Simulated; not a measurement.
# Ru4Ge4, r2SCAN with spin-orbit coupling: a self-consistent calculation at fixed positions

Program: an electronic-structure code (development build), plane waves with its own PAW datasets. The cell is a known structure type with other elements put in, at an estimated volume. It was generated, and needn't be a real material.

## Input

Lengths are in Å, energies in eV and positions fractional. Keys for the starting density, mixing and convergence are left out.

```yaml
crystal:
  lattice:
    - [5.982512, 0.0, 0.0]
    - [0.0, 5.539821, 0.0]
    - [0.0, 0.0, 3.529178]
  atoms:
    - { symbol: Ru, position: [0.19, 0.005, 0.25] }
    - { symbol: Ru, position: [0.81, 0.995, 0.75] }
    - { symbol: Ru, position: [0.69, 0.495, 0.75] }
    - { symbol: Ru, position: [0.31, 0.505, 0.25] }
    - { symbol: Ge, position: [0.583, 0.188, 0.25] }
    - { symbol: Ge, position: [0.417, 0.812, 0.75] }
    - { symbol: Ge, position: [0.083, 0.312, 0.75] }
    - { symbol: Ge, position: [0.917, 0.688, 0.25] }
kpoints:
  mp_grid: { grid: [3, 3, 5], shift: [0.0, 0.0, 0.0] }
magnetization:
  noncollinear: true
  spin_orbit: true
scf:
  occupations: { method: fermi_dirac }
hamiltonian:
  pseudopotentials: { kind: paw_fr }
  xc: r2scan
basis:
  ecutwfc: 500
```

## Result

- Free energy: -40738.3859 eV per cell, -5092.2982 eV per atom (its zero depends on the PAW datasets)
- Energy extrapolated to zero smearing: -40738.2712 eV per cell
- Valence electrons: 120
- k-points at the start of the run: 12
- Spin: spinor wavefunctions, with every site's spin moment under 0.01 μB

Electrons near each atom are the smooth valence density's integral over a sphere (radii in Å: Ru 1.40, Ge 1.40). The spheres may overlap, only waves up to 11 Å⁻¹ are summed, and the values aren't ionic charges.

| Atom | Electrons |
|---|---|
| Ru 1 | 15.50 |
| Ru 2 | 15.50 |
| Ru 3 | 15.50 |
| Ru 4 | 15.50 |
| Ge 5 | 13.46 |
| Ge 6 | 13.46 |
| Ge 7 | 13.46 |
| Ge 8 | 13.46 |

Long-wave Fourier components of the smooth valence density, as the integral over the cell of the density times exp(-iG·r), in electrons:

| h k l | d, Å | Re | Im |
|---|---|---|---|
| 1 1 0 | 4.065 | 2.96 | 0.00 |
| 1 -1 0 | 4.065 | 2.96 | 0.00 |
| 1 0 1 | 3.040 | -17.1 | 0.00 |
| 1 0 -1 | 3.040 | 17.1 | 0.00 |
| 2 0 0 | 2.991 | -8.81 | 0.00 |
| 0 2 0 | 2.770 | 9.50 | 0.00 |
| 1 1 1 | 2.665 | 28.5 | 0.00 |
| 1 1 -1 | 2.665 | -28.5 | 0.00 |
| 1 -1 1 | 2.665 | -28.5 | 0.00 |
| 1 -1 -1 | 2.665 | 28.5 | 0.00 |
| 2 1 0 | 2.632 | -29.1 | 0.00 |
| 2 -1 0 | 2.632 | 29.1 | 0.00 |
| 1 2 0 | 2.514 | 10.3 | 0.00 |
| 1 -2 0 | 2.514 | -10.3 | 0.00 |

This state isn't known to be the ground state.
